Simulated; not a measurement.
# In4Eu2As4, r2SCAN: a self-consistent calculation at fixed positions

Program: an electronic-structure code (development build), plane waves with its own PAW datasets. The cell is a known structure type with other elements put in, then strained and with its atoms displaced. It was generated, and needn't be a real material.

## Input

Lengths are in Å, energies in eV and positions fractional. Keys for the starting density, mixing and convergence are left out.

```yaml
crystal:
  lattice:
    - [1.977457, 3.576588, -0.077758]
    - [-2.047749, 3.61717, -0.111894]
    - [0.146414, -0.469652, 17.904559]
  atoms:
    - { symbol: In, position: [0.363504, 0.309493, 0.171512] }
    - { symbol: In, position: [0.694, 0.61371, 0.67048] }
    - { symbol: In, position: [0.318864, 0.331327, 0.319525] }
    - { symbol: In, position: [0.640717, 0.687261, 0.829208] }
    - { symbol: Eu, position: [0.042726, 0.991622, 0.003649] }
    - { symbol: Eu, position: [0.004551, 0.027084, 0.497222] }
    - { symbol: As, position: [0.29947, 0.363681, 0.61033] }
    - { symbol: As, position: [0.635408, 0.688294, 0.106099] }
    - { symbol: As, position: [0.334473, 0.327192, 0.899193] }
    - { symbol: As, position: [0.63064, 0.686322, 0.392614] }
kpoints:
  mp_grid: { grid: [5, 5, 1], shift: [0.5, 0.0, 0.0] }
magnetization:
  spin_polarized: false
scf:
  occupations: { method: fermi_dirac }
  lower_state_search: standard
hamiltonian:
  pseudopotentials: { kind: paw }
  xc: r2scan
basis:
  ecutwfc: 500
```

## Result

- Free energy: -59457.7373 eV per cell, -5945.7737 eV per atom (its zero depends on the PAW datasets)
- Energy extrapolated to zero smearing: -59457.5718 eV per cell
- Valence electrons: 146
- k-points at the start of the run: 13
- Spin: not polarised

Electrons near each atom are the smooth valence density's integral over a sphere (radii in Å: In 1.40, Eu 1.40, As 1.40). The spheres may overlap, only waves up to 11 Å⁻¹ are summed, and the values aren't ionic charges.

| Atom | Electrons |
|---|---|
| In 1 | 11.59 |
| In 2 | 11.60 |
| In 3 | 11.51 |
| In 4 | 11.49 |
| Eu 5 | 14.81 |
| Eu 6 | 14.77 |
| As 7 | 14.36 |
| As 8 | 14.35 |
| As 9 | 14.28 |
| As 10 | 14.25 |

Long-wave Fourier components of the smooth valence density, as the integral over the cell of the density times exp(-iG·r), in electrons:

| h k l | d, Å | Re | Im |
|---|---|---|---|
| 0 0 1 | 17.884 | 1.24 | -1.24 |
| 0 0 2 | 8.942 | 17.2 | -1.35 |
| 0 0 3 | 5.961 | 2.16 | 0.59 |
| 0 0 4 | 4.471 | -32.2 | 1.32 |
| 1 1 0 | 3.593 | -16.1 | -6.82 |
| 0 0 5 | 3.577 | -2.27 | -3.42 |
| 1 1 -1 | 3.558 | -3.22 | 0.95 |
| 0 1 0 | 3.540 | -16.6 | -0.87 |
| 0 1 -1 | 3.499 | 5.06 | 6.37 |
| 1 1 1 | 3.487 | 1.37 | 1.25 |
| 1 0 0 | 3.483 | -20.1 | -6.54 |
| 0 1 1 | 3.447 | 1.84 | -3.34 |
| 1 0 -1 | 3.426 | -1.60 | -6.46 |
| 1 0 1 | 3.411 | -7.18 | 1.74 |

This state isn't known to be the ground state. Spin polarisation was switched off, and a magnetic state may lie much lower.
